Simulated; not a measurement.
# Cl6Cu4Cs2, PBE with spin-orbit coupling: a self-consistent calculation at fixed positions

Program: an electronic-structure code (development build), plane waves with its own PAW datasets. The cell is strained, with displaced atoms. It was generated, and needn't be a real material.

## Input

Lengths are in Å, energies in eV and positions fractional. Keys for the starting density, mixing and convergence are left out.

```yaml
crystal:
  lattice:
    - [4.833613, 6.073422, 0.036979]
    - [4.696493, -5.963887, -0.083105]
    - [0.027267, -0.056706, -5.52156]
  atoms:
    - { symbol: Cl, position: [0.609201, 0.818035, 0.732031] }
    - { symbol: Cl, position: [0.392127, 0.195985, 0.251765] }
    - { symbol: Cl, position: [0.816476, 0.619334, 0.262366] }
    - { symbol: Cl, position: [0.178538, 0.398229, 0.76277] }
    - { symbol: Cu, position: [0.822366, 0.845556, 0.007322] }
    - { symbol: Cu, position: [0.163797, 0.150136, 0.489511] }
    - { symbol: Cu, position: [0.174589, 0.168332, 0.981569] }
    - { symbol: Cu, position: [0.829532, 0.841117, 0.486878] }
    - { symbol: Cs, position: [0.688047, 0.322729, 0.753035] }
    - { symbol: Cs, position: [0.316923, 0.674562, 0.231952] }
    - { symbol: Cl, position: [0.114769, 0.901731, 0.756923] }
    - { symbol: Cl, position: [0.884116, 0.125953, 0.271671] }
kpoints:
  mp_grid: { grid: [3, 3, 3], shift: [0.0, 0.0, 0.0] }
magnetization:
  noncollinear: true
  spin_orbit: true
scf:
  occupations: { method: fermi_dirac, width: 0.0976 }
hamiltonian:
  pseudopotentials: { kind: paw_fr }
  xc: pbe
basis:
  ecutwfc: 420
```

## Result

- Free energy: -44340.1859 eV per cell, -3695.0155 eV per atom (its zero depends on the PAW datasets)
- Energy extrapolated to zero smearing: -44340.1859 eV per cell
- Valence electrons: 136
- k-points at the start of the run: 14
- Spin: spinor wavefunctions, with every site's spin moment under 0.01 μB

Electrons near each atom are the smooth valence density's integral over a sphere (radii in Å: Cl 1.28, Cu 1.40, Cs 1.40). The spheres may overlap, only waves up to 11 Å⁻¹ are summed, and the values aren't ionic charges.

| Atom | Electrons |
|---|---|
| Cl 1 | 6.34 |
| Cl 2 | 6.34 |
| Cl 3 | 6.39 |
| Cl 4 | 6.35 |
| Cu 5 | 18.64 |
| Cu 6 | 18.66 |
| Cu 7 | 18.83 |
| Cu 8 | 18.89 |
| Cs 9 | 6.67 |
| Cs 10 | 6.67 |
| Cl 11 | 6.27 |
| Cl 12 | 6.25 |

Long-wave Fourier components of the smooth valence density, as its integral over the cell times exp(-iG·r), in electrons:

| h k l | d, Å | Re | Im |
|---|---|---|---|
| 1 0 0 | 7.555 | 33.3 | 0.76 |
| 0 1 0 | 7.387 | 37.5 | -0.86 |
| 1 -1 0 | 6.016 | 69.8 | 2.37 |
| 0 0 1 | 5.521 | -0.46 | -1.32 |
| 1 1 0 | 4.764 | -29.8 | -0.24 |
| 1 0 -1 | 4.468 | -4.58 | -1.97 |
| 0 1 1 | 4.466 | 0.11 | -1.30 |
| 1 0 1 | 4.447 | 1.03 | -2.54 |
| 0 1 -1 | 4.380 | -4.37 | -0.91 |
| 1 -1 -1 | 4.110 | 0.98 | 3.36 |
| 1 -1 1 | 4.027 | -2.40 | 0.06 |
| 2 0 0 | 3.777 | -44.0 | -1.05 |
| 2 -1 0 | 3.728 | 29.5 | 0.63 |
| 0 2 0 | 3.694 | -33.7 | 0.64 |

This state isn't known to be the ground state.
